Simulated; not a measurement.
# Si2Mo2DyC, r2SCAN: a self-consistent calculation at fixed positions

Program: an electronic-structure code (development build), plane waves with its own PAW datasets. The cell is a slab in vacuum. It was generated, and needn't be a real material.

## Input

Lengths are in Å, energies in eV and positions fractional. Keys for the starting density, mixing and convergence are left out.

```yaml
crystal:
  lattice:
    - [5.377636, 0.0, 0.0]
    - [0.063584, -4.18073, 0.0]
    - [0.0, 0.0, 19.18653461]
  atoms:
    - { symbol: Si, position: [0.281908, 0.497426, 0.44562362] }
    - { symbol: Si, position: [0.727541, 0.483692, 0.44867297] }
    - { symbol: Mo, position: [0.015017, 0.49002, 0.55698097] }
    - { symbol: Mo, position: [0.006576, 0.003509, 0.44301903] }
    - { symbol: Dy, position: [0.497162, 0.991756, 0.55647053] }
    - { symbol: C, position: [0.997009, 0.989472, 0.55473768] }
kpoints:
  mp_grid: { grid: [4, 4, 1], shift: [0.0, 0.5, 0.0] }
magnetization:
  spin_polarized: false
scf:
  occupations: { method: methfessel_paxton, width: 0.0239 }
  lower_state_search: standard
hamiltonian:
  pseudopotentials: { kind: paw }
  xc: r2scan
efield:
  axis: 3
  dipole_correction: true
basis:
  ecutwfc: 500
```

## Result

- Free energy: -22074.5358 eV per cell, -3679.0893 eV per atom (its zero depends on the PAW datasets)
- Energy extrapolated to zero smearing: -22074.5358 eV per cell
- Valence electrons: 60
- k-points at the start of the run: 8
- Spin: not polarised

Electrons near each atom are the smooth valence density's integral over a sphere (radii in Å: Si 1.40, Mo 1.40, Dy 1.40, C 1.06). The spheres may overlap, only waves up to 11 Å⁻¹ are summed, and the values aren't ionic charges.

| Atom | Electrons |
|---|---|
| Si 1 | 3.44 |
| Si 2 | 3.44 |
| Mo 3 | 12.78 |
| Mo 4 | 12.66 |
| Dy 5 | 17.76 |
| C 6 | 3.81 |

Long-wave Fourier components of the smooth valence density, as its integral over the cell times exp(-iG·r), in electrons:

| h k l | d, Å | Re | Im |
|---|---|---|---|
| 0 0 1 | 19.186 | -55.3 | 5.59 |
| 0 0 2 | 9.593 | 42.7 | -10.3 |
| 0 0 3 | 6.396 | -25.5 | 13.4 |
| 1 0 0 | 5.377 | 8.51 | -1.77 |
| 1 0 1 | 5.178 | -7.56 | -2.56 |
| 1 0 -1 | 5.178 | -8.07 | 5.79 |
| 0 0 4 | 4.797 | 7.57 | -14.6 |
| 1 0 2 | 4.691 | 5.47 | 6.46 |
| 1 0 -2 | 4.691 | 6.42 | -8.87 |
| 0 1 0 | 4.181 | 14.1 | -0.13 |
| 1 0 3 | 4.116 | -2.81 | -9.29 |
| 1 0 -3 | 4.116 | -4.04 | 10.6 |
| 0 1 1 | 4.085 | -13.4 | 0.83 |
| 0 1 -1 | 4.085 | -12.9 | -0.60 |

This state isn't known to be the ground state.
